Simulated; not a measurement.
# Se4Hg4, r2SCAN: a self-consistent calculation at fixed positions

Program: an electronic-structure code (development build), plane waves with its own PAW datasets. The cell is strained, with displaced atoms. It was generated, and needn't be a real material.

## Input

Lengths are in Å, energies in eV and positions fractional. Keys for the starting density, mixing and convergence are left out.

```yaml
crystal:
  lattice:
    - [-3.095912, 0.017282, 3.091615]
    - [3.076089, -6.191333, 3.037228]
    - [3.079389, 6.229196, 3.109655]
  atoms:
    - { symbol: Se, position: [0.993755, 0.143247, 0.388387] }
    - { symbol: Se, position: [0.026006, 0.628731, 0.888716] }
    - { symbol: Se, position: [0.531881, 0.13448, 0.897236] }
    - { symbol: Se, position: [0.513163, 0.634841, 0.360307] }
    - { symbol: Hg, position: [0.023834, 0.978553, 0.01421] }
    - { symbol: Hg, position: [0.990147, 0.507559, 0.496983] }
    - { symbol: Hg, position: [0.521199, 0.008808, 0.501687] }
    - { symbol: Hg, position: [0.544122, 0.49358, 0.007868] }
kpoints:
  mp_grid: { grid: [4, 3, 3], shift: [0.0, 0.0, 0.5] }
magnetization:
  spin_polarized: false
scf:
  occupations: { method: gaussian, width: 0.2388 }
  lower_state_search: "off"
hamiltonian:
  pseudopotentials: { kind: paw }
  xc: r2scan
basis:
  ecutwfc: 500
```

## Result

- Free energy: -77225.4616 eV per cell, -9653.1827 eV per atom (its zero depends on the PAW datasets)
- Energy extrapolated to zero smearing: -77225.4591 eV per cell
- Valence electrons: 144
- k-points at the start of the run: 19
- Spin: not polarised

Electrons near each atom are the smooth valence density's integral over a sphere (radii in Å: Se 1.40, Hg 1.40). The spheres may overlap, only waves up to 11 Å⁻¹ are summed, and the values aren't ionic charges.

| Atom | Electrons |
|---|---|
| Se 1 | 15.07 |
| Se 2 | 15.08 |
| Se 3 | 15.01 |
| Se 4 | 15.06 |
| Hg 5 | 18.59 |
| Hg 6 | 18.52 |
| Hg 7 | 18.52 |
| Hg 8 | 18.65 |

Long-wave Fourier components of the smooth valence density, as the integral over the cell of the density times exp(-iG·r), in electrons:

| h k l | d, Å | Re | Im |
|---|---|---|---|
| 0 0 1 | 7.154 | 2.32 | -5.15 |
| 0 1 0 | 7.096 | -1.13 | 0.68 |
| 0 1 -1 | 6.210 | -1.91 | 2.11 |
| 1 0 0 | 4.375 | 0.65 | 7.10 |
| 0 1 1 | 4.349 | 0.10 | 3.27 |
| 0 1 -2 | 3.751 | 2.54 | -0.12 |
| 1 0 1 | 3.738 | -0.73 | -0.57 |
| 1 -1 0 | 3.734 | -4.69 | -5.42 |
| 1 0 -1 | 3.727 | -2.55 | -2.64 |
| 0 2 -1 | 3.726 | 2.42 | 6.14 |
| 1 1 0 | 3.715 | 2.10 | 0.51 |
| 1 -1 1 | 3.590 | 50.3 | -57.1 |
| 0 0 2 | 3.577 | 61.5 | 43.5 |
| 1 1 -1 | 3.563 | 61.3 | 43.4 |

This state isn't known to be the ground state.
